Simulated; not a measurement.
# Rh3LaB, PBE: a self-consistent calculation at fixed positions

Program: an electronic-structure code (development build), plane waves with its own PAW datasets. The cell is a known structure type with other elements put in, then strained and with its atoms displaced. It was generated, and needn't be a real material.

## Input

Lengths are in Å, energies in eV and positions fractional. Keys for the starting density, mixing and convergence are left out.

```yaml
crystal:
  lattice:
    - [4.267777, 0.012572, -0.004878]
    - [0.012572, 4.230751, 0.017102]
    - [-0.004878, 0.017102, 4.279214]
  atoms:
    - { symbol: Rh, position: [0.014779, 0.43391, 0.486872] }
    - { symbol: Rh, position: [0.492512, 0.952302, 0.504469] }
    - { symbol: Rh, position: [0.4655, 0.507322, 0.925396] }
    - { symbol: La, position: [0.976057, 0.996634, 0.014678] }
    - { symbol: B, position: [0.471421, 0.483583, 0.513383] }
kpoints:
  mp_grid: { grid: [4, 4, 4], shift: [0.5, 0.5, 0.5] }
magnetization:
  spin_polarized: false
scf:
  occupations: { method: fermi_dirac }
  lower_state_search: "off"
hamiltonian:
  pseudopotentials: { kind: paw }
  xc: pbe
basis:
  ecutwfc: 420
```

## Result

- Free energy: -25616.5898 eV per cell, -5123.3180 eV per atom (its zero depends on the PAW datasets)
- Energy extrapolated to zero smearing: -25616.5321 eV per cell
- Valence electrons: 65
- k-points at the start of the run: 32
- Spin: not polarised

Electrons near each atom are the smooth valence density's integral over a sphere (radii in Å: Rh 1.40, La 1.40, B 1.15). The spheres may overlap, only waves up to 11 Å⁻¹ are summed, and the values aren't ionic charges.

| Atom | Electrons |
|---|---|
| Rh 1 | 16.52 |
| Rh 2 | 16.53 |
| Rh 3 | 16.69 |
| La 4 | 8.42 |
| B 5 | 3.83 |

Long-wave Fourier components of the smooth valence density, as its integral over the cell times exp(-iG·r), in electrons:

| h k l | d, Å | Re | Im |
|---|---|---|---|
| 0 0 1 | 4.279 | -10.4 | 4.96 |
| 1 0 0 | 4.268 | -8.72 | -4.18 |
| 0 1 0 | 4.231 | -8.37 | -0.89 |
| 1 0 -1 | 3.025 | -5.05 | 6.84 |
| 0 1 1 | 3.021 | -5.31 | -2.53 |
| 1 0 1 | 3.018 | -2.92 | -6.19 |
| 1 1 0 | 3.014 | -4.44 | -4.18 |
| 0 1 -1 | 2.997 | -4.03 | 6.08 |
| 1 -1 0 | 2.996 | -4.05 | 11.4 |
| 1 1 1 | 2.469 | 25.3 | 11.6 |
| 1 -1 -1 | 2.462 | 26.1 | -8.40 |
| 1 1 -1 | 2.459 | 26.8 | 2.99 |
| 1 -1 1 | 2.446 | 24.5 | -0.09 |
| 0 0 2 | 2.140 | 21.2 | 6.34 |

This state isn't known to be the ground state.
